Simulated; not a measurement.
# MnNbF6, PBE: a self-consistent calculation at fixed positions

Program: an electronic-structure code (development build), plane waves with its own PAW datasets. The cell is strained, with displaced atoms. It was generated, and needn't be a real material.

## Input

Lengths are in Å, energies in eV and positions fractional. Keys for the starting density, mixing and convergence are left out.

```yaml
crystal:
  lattice:
    - [5.392358, -0.00937, 0.122494]
    - [-2.704294, 4.602418, -0.062673]
    - [0.114589, -3.066619, 4.713731]
  atoms:
    - { symbol: Mn, position: [0.496876, 0.984562, 0.503617] }
    - { symbol: Nb, position: [0.994873, 0.982522, 0.991521] }
    - { symbol: F, position: [0.324486, 0.458967, 0.241239] }
    - { symbol: F, position: [0.767694, 0.098861, 0.232878] }
    - { symbol: F, position: [0.134528, 0.904879, 0.242546] }
    - { symbol: F, position: [0.662145, 0.520443, 0.751741] }
    - { symbol: F, position: [0.250235, 0.902127, 0.767567] }
    - { symbol: F, position: [0.858596, 0.093155, 0.751684] }
kpoints:
  mp_grid: { grid: [4, 5, 4], shift: [0.5, 0.0, 0.0] }
magnetization:
  spin_polarized: false
scf:
  occupations: { method: fermi_dirac }
  lower_state_search: "off"
hamiltonian:
  pseudopotentials: { kind: paw }
  xc: pbe
basis:
  ecutwfc: 420
```

## Result

- Free energy: -13303.6019 eV per cell, -1662.9502 eV per atom (its zero depends on the PAW datasets)
- Energy extrapolated to zero smearing: -13303.5033 eV per cell
- Valence electrons: 70
- k-points at the start of the run: 40
- Spin: not polarised

Electrons near each atom are the smooth valence density's integral over a sphere (radii in Å: Mn 1.40, Nb 1.40, F 0.96). The spheres may overlap, only waves up to 11 Å⁻¹ are summed, and the values aren't ionic charges.

| Atom | Electrons |
|---|---|
| Mn 1 | 14.30 |
| Nb 2 | 12.35 |
| F 3 | 6.75 |
| F 4 | 6.76 |
| F 5 | 6.74 |
| F 6 | 6.76 |
| F 7 | 6.77 |
| F 8 | 6.72 |

Long-wave Fourier components of the smooth valence density, as the integral over the cell of the density times exp(-iG·r), in electrons:

| h k l | d, Å | Re | Im |
|---|---|---|---|
| 0 0 1 | 4.709 | -1.06 | 0.77 |
| 1 0 0 | 4.462 | -0.56 | -0.07 |
| 0 1 -1 | 4.373 | 0.39 | -0.83 |
| 1 -1 0 | 4.370 | -0.45 | 0.48 |
| 1 -1 1 | 3.961 | 27.1 | -2.33 |
| 0 1 0 | 3.853 | 27.8 | 1.28 |
| 1 0 -1 | 3.811 | 27.6 | 1.22 |
| 1 0 1 | 2.865 | 9.65 | -1.03 |
| 0 1 -2 | 2.801 | 10.4 | 1.95 |
| 1 -1 -1 | 2.761 | 9.20 | -0.53 |
| 2 -1 0 | 2.694 | 3.29 | -0.04 |
| 1 -2 1 | 2.668 | 2.33 | -2.67 |
| 1 1 -1 | 2.660 | 1.69 | 1.51 |
| 1 -1 2 | 2.459 | -4.38 | 0.70 |

This state isn't known to be the ground state. Spin polarisation was switched off, and a magnetic state may lie much lower.
